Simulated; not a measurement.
# K4Zr2, a composed functional: a self-consistent calculation at fixed positions

Program: an electronic-structure code (development build), plane waves with its own PAW datasets. The cell is a crystal's, with a point defect. It was generated, and needn't be a real material.

## Input

Lengths are in Å, energies in eV and positions fractional. Keys for the starting density, mixing and convergence are left out.

```yaml
crystal:
  lattice:
    - [3.531823, 5.633022, 0.153926]
    - [3.058807, -5.35965, 0.03086]
    - [-0.194866, -0.075003, -6.494625]
  atoms:
    - { symbol: K, position: [0.622016, 0.343916, 0.750061] }
    - { symbol: K, position: [0.374267, 0.704634, 0.249216] }
    - { symbol: Zr, position: [0.344777, 0.657936, 0.776416] }
    - { symbol: K, position: [0.656662, 0.270473, 0.291175] }
    - { symbol: K, position: [0.004994, 0.99904, 0.999057] }
    - { symbol: Zr, position: [0.982164, 0.980063, 0.446194] }
kpoints:
  mp_grid: { grid: [2, 2, 2], shift: [0, 0, 0] }
magnetization:
  spin_polarized: false
scf:
  occupations: { method: fermi_dirac, width: 0.0105 }
hamiltonian:
  pseudopotentials: { kind: paw }
  xc:
    exchange: pbe
    correlation: pbe
    exx: { coeff: 0.27, omega: 0.268 }
basis:
  ecutwfc: 420
```

## Result

The hybrid ran on the mesh above. Its free energy and density were then corrected to a 3×4×3 mesh, by adding the change that a PBE run showed between the two meshes.

- Free energy: -14517.2900 eV per cell, -2419.5483 eV per atom (its zero depends on the PAW datasets)
- Valence electrons: 60
- k-points at the start of the run: 8
- Spin: not polarised

Electrons near each atom are the smooth valence density's integral over a sphere (radii in Å: K 1.40, Zr 1.40). The spheres may overlap, only waves up to 11 Å⁻¹ are summed, and the values aren't ionic charges.

| Atom | Electrons |
|---|---|
| K 1 | 7.88 |
| K 2 | 7.92 |
| Zr 3 | 9.74 |
| K 4 | 7.87 |
| K 5 | 7.91 |
| Zr 6 | 9.75 |

Long-wave Fourier components of the smooth valence density, as its integral over the cell times exp(-iG·r), in electrons:

| h k l | d, Å | Re | Im |
|---|---|---|---|
| 0 0 1 | 6.486 | -2.13 | -0.73 |
| 1 0 0 | 5.851 | -3.02 | -1.17 |
| 1 -1 0 | 5.481 | 2.81 | 2.80 |
| 0 1 0 | 5.436 | 4.40 | 2.86 |
| 1 0 -1 | 4.482 | -4.17 | 0.29 |
| 0 1 -1 | 4.245 | -0.64 | 9.60 |
| 1 -1 -1 | 4.226 | -0.98 | 1.15 |
| 1 0 1 | 4.219 | 2.02 | -7.10 |
| 1 -1 1 | 4.147 | 0.27 | 3.11 |
| 0 1 1 | 4.091 | -2.35 | -5.80 |
| 2 -1 0 | 3.312 | 32.8 | -0.78 |
| 1 1 0 | 3.282 | 32.8 | 2.22 |
| 0 0 2 | 3.243 | -11.0 | 8.37 |
| 1 -2 0 | 3.085 | 30.4 | -2.33 |

This state isn't known to be the ground state.
